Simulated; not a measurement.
# Mg4O4H4F4, a composed functional: a self-consistent calculation at fixed positions

Program: an electronic-structure code (development build), plane waves with its own PAW datasets. The cell is strained, with displaced atoms. It was generated, and needn't be a real material.

## Input

Lengths are in Å, energies in eV and positions fractional. Keys for the starting density, mixing and convergence are left out.

```yaml
crystal:
  lattice:
    - [10.328892, -0.054524, 0.088305]
    - [-0.016537, 3.165748, -0.055809]
    - [0.040762, -0.084941, 4.747989]
  atoms:
    - { symbol: Mg, position: [0.131735, 0.765057, 0.511968] }
    - { symbol: Mg, position: [0.368938, 0.254197, 0.006581] }
    - { symbol: Mg, position: [0.633661, 0.733978, 0.989103] }
    - { symbol: Mg, position: [0.868332, 0.248817, 0.485593] }
    - { symbol: O, position: [0.456203, 0.750791, 0.78545] }
    - { symbol: O, position: [0.046486, 0.262286, 0.277937] }
    - { symbol: O, position: [0.955287, 0.757476, 0.718118] }
    - { symbol: O, position: [0.546233, 0.259779, 0.216247] }
    - { symbol: H, position: [0.924784, 0.74531, 0.924842] }
    - { symbol: H, position: [0.57515, 0.235732, 0.415866] }
    - { symbol: H, position: [0.423975, 0.740455, 0.589545] }
    - { symbol: H, position: [0.073333, 0.258556, 0.092551] }
    - { symbol: F, position: [0.208755, 0.246568, 0.746518] }
    - { symbol: F, position: [0.296034, 0.748471, 0.247468] }
    - { symbol: F, position: [0.706046, 0.261311, 0.747623] }
    - { symbol: F, position: [0.793127, 0.756911, 0.250249] }
kpoints:
  mp_grid: { grid: [2, 6, 4], shift: [0.0, 0.5, 0.5] }
magnetization:
  spin_polarized: false
scf:
  occupations: { method: methfessel_paxton, width: 0.1691 }
  lower_state_search: "off"
hamiltonian:
  pseudopotentials: { kind: paw }
  xc: { exchange: r2scan, correlation: pbesol }
basis:
  ecutwfc: 500
```

## Result

- Free energy: -13322.4104 eV per cell, -832.6506 eV per atom (its zero depends on the PAW datasets)
- Energy extrapolated to zero smearing: -13322.4104 eV per cell
- Valence electrons: 96
- k-points at the start of the run: 24
- Spin: not polarised

Electrons near each atom are the smooth valence density's integral over a sphere (radii in Å: Mg 1.40, O 0.95, H 0.66, F 0.96). The spheres may overlap, only waves up to 11 Å⁻¹ are summed, and the values aren't ionic charges.

| Atom | Electrons |
|---|---|
| Mg 1 | 9.42 |
| Mg 2 | 9.45 |
| Mg 3 | 9.47 |
| Mg 4 | 9.41 |
| O 5 | 5.93 |
| O 6 | 5.99 |
| O 7 | 5.89 |
| O 8 | 5.91 |
| H 9 | 0.91 |
| H 10 | 0.96 |
| H 11 | 0.99 |
| H 12 | 1.19 |
| F 13 | 6.79 |
| F 14 | 6.79 |
| F 15 | 6.80 |
| F 16 | 6.79 |

Long-wave Fourier components of the smooth valence density, as its integral over the cell times exp(-iG·r), in electrons:

| h k l | d, Å | Re | Im |
|---|---|---|---|
| 1 0 0 | 10.327 | -0.20 | 0.13 |
| 2 0 0 | 5.164 | -4.53 | 0.06 |
| 0 0 1 | 4.745 | 0.22 | 0.01 |
| 1 0 1 | 4.340 | -23.6 | -0.29 |
| 1 0 -1 | 4.285 | -24.2 | 0.32 |
| 2 0 1 | 3.524 | 3.05 | 0.08 |
| 2 0 -1 | 3.465 | -2.53 | 0.30 |
| 3 0 0 | 3.442 | 0.49 | -0.28 |
| 0 1 0 | 3.164 | -0.72 | -0.06 |
| 1 -1 0 | 3.034 | 1.50 | -1.00 |
| 1 1 0 | 3.017 | 1.27 | -0.92 |
| 3 0 1 | 2.809 | 19.6 | -0.15 |
| 3 0 -1 | 2.764 | 20.0 | -0.46 |
| 2 -1 0 | 2.710 | -5.62 | 0.54 |

This state isn't known to be the ground state.
